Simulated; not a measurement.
# Y2Cr2O6, r2SCAN: a self-consistent calculation at fixed positions

Program: an electronic-structure code (development build), plane waves with its own PAW datasets. The cell is a known structure type with other elements put in, at an estimated volume. It was generated, and needn't be a real material.

## Input

Lengths are in Å, energies in eV and positions fractional. Keys for the starting density, mixing and convergence are left out.

```yaml
crystal:
  lattice:
    - [1.83255426, 3.17408809, 0.0]
    - [-3.66511868, 0.0, 0.0]
    - [0.0, 0.0, 11.4629913]
  atoms:
    - { symbol: "Y", position: [0.0, 0.0, 0.0] }
    - { symbol: "Y", position: [0.0, 0.0, 0.5] }
    - { symbol: Cr, position: [0.66667, 0.33334, 0.25] }
    - { symbol: Cr, position: [0.33333, 0.66667, 0.75] }
    - { symbol: O, position: [0.0, 0.0, 0.25] }
    - { symbol: O, position: [0.0, 0.0, 0.75] }
    - { symbol: O, position: [0.66667, 0.33334, 0.08707] }
    - { symbol: O, position: [0.33333, 0.66667, 0.58707] }
    - { symbol: O, position: [0.66667, 0.33334, 0.41293] }
    - { symbol: O, position: [0.33334, 0.66667, 0.91293] }
kpoints:
  mp_grid: { grid: [6, 6, 2], shift: [0.0, 0.0, 0.5] }
magnetization:
  spin_polarized: false
scf:
  occupations: { method: fermi_dirac }
  lower_state_search: "off"
hamiltonian:
  pseudopotentials: { kind: paw }
  xc: r2scan
basis:
  ecutwfc: 500
```

## Result

- Free energy: -17905.8506 eV per cell, -1790.5851 eV per atom (its zero depends on the PAW datasets)
- Energy extrapolated to zero smearing: -17905.5922 eV per cell
- Valence electrons: 86
- k-points at the start of the run: 7
- Spin: not polarised

Electrons near each atom are the smooth valence density's integral over a sphere (radii in Å: Y 1.40, Cr 1.40, O 0.95). The spheres may overlap, only waves up to 11 Å⁻¹ are summed, and the values aren't ionic charges.

| Atom | Electrons |
|---|---|
| Y 1 | 8.85 |
| Y 2 | 8.85 |
| Cr 3 | 13.79 |
| Cr 4 | 13.79 |
| O 5 | 5.61 |
| O 6 | 5.61 |
| O 7 | 5.78 |
| O 8 | 5.78 |
| O 9 | 5.78 |
| O 10 | 5.78 |

Long-wave Fourier components of the smooth valence density, as the integral over the cell of the density times exp(-iG·r), in electrons:

| h k l | d, Å | Re | Im |
|---|---|---|---|
| 0 0 2 | 5.731 | -8.19 | 0.00 |
| 0 1 0 | 3.174 | 1.42 | 0.00 |
| 1 0 0 | 3.174 | 1.42 | 0.00 |
| 1 -1 0 | 3.174 | 1.42 | 0.00 |
| 0 1 1 | 3.059 | -24.6 | 0.00 |
| 0 1 -1 | 3.059 | 24.6 | 0.00 |
| 1 0 1 | 3.059 | 24.6 | 0.00 |
| 1 0 -1 | 3.059 | -24.6 | 0.00 |
| 1 -1 1 | 3.059 | -24.6 | 0.00 |
| 1 -1 -1 | 3.059 | 24.6 | 0.00 |
| 0 0 4 | 2.866 | 26.4 | 0.00 |
| 0 1 2 | 2.777 | 5.84 | 0.00 |
| 0 1 -2 | 2.777 | 5.84 | 0.00 |
| 1 0 2 | 2.777 | 5.84 | 0.00 |

This state isn't known to be the ground state. Spin polarisation was switched off, and a magnetic state may lie much lower.
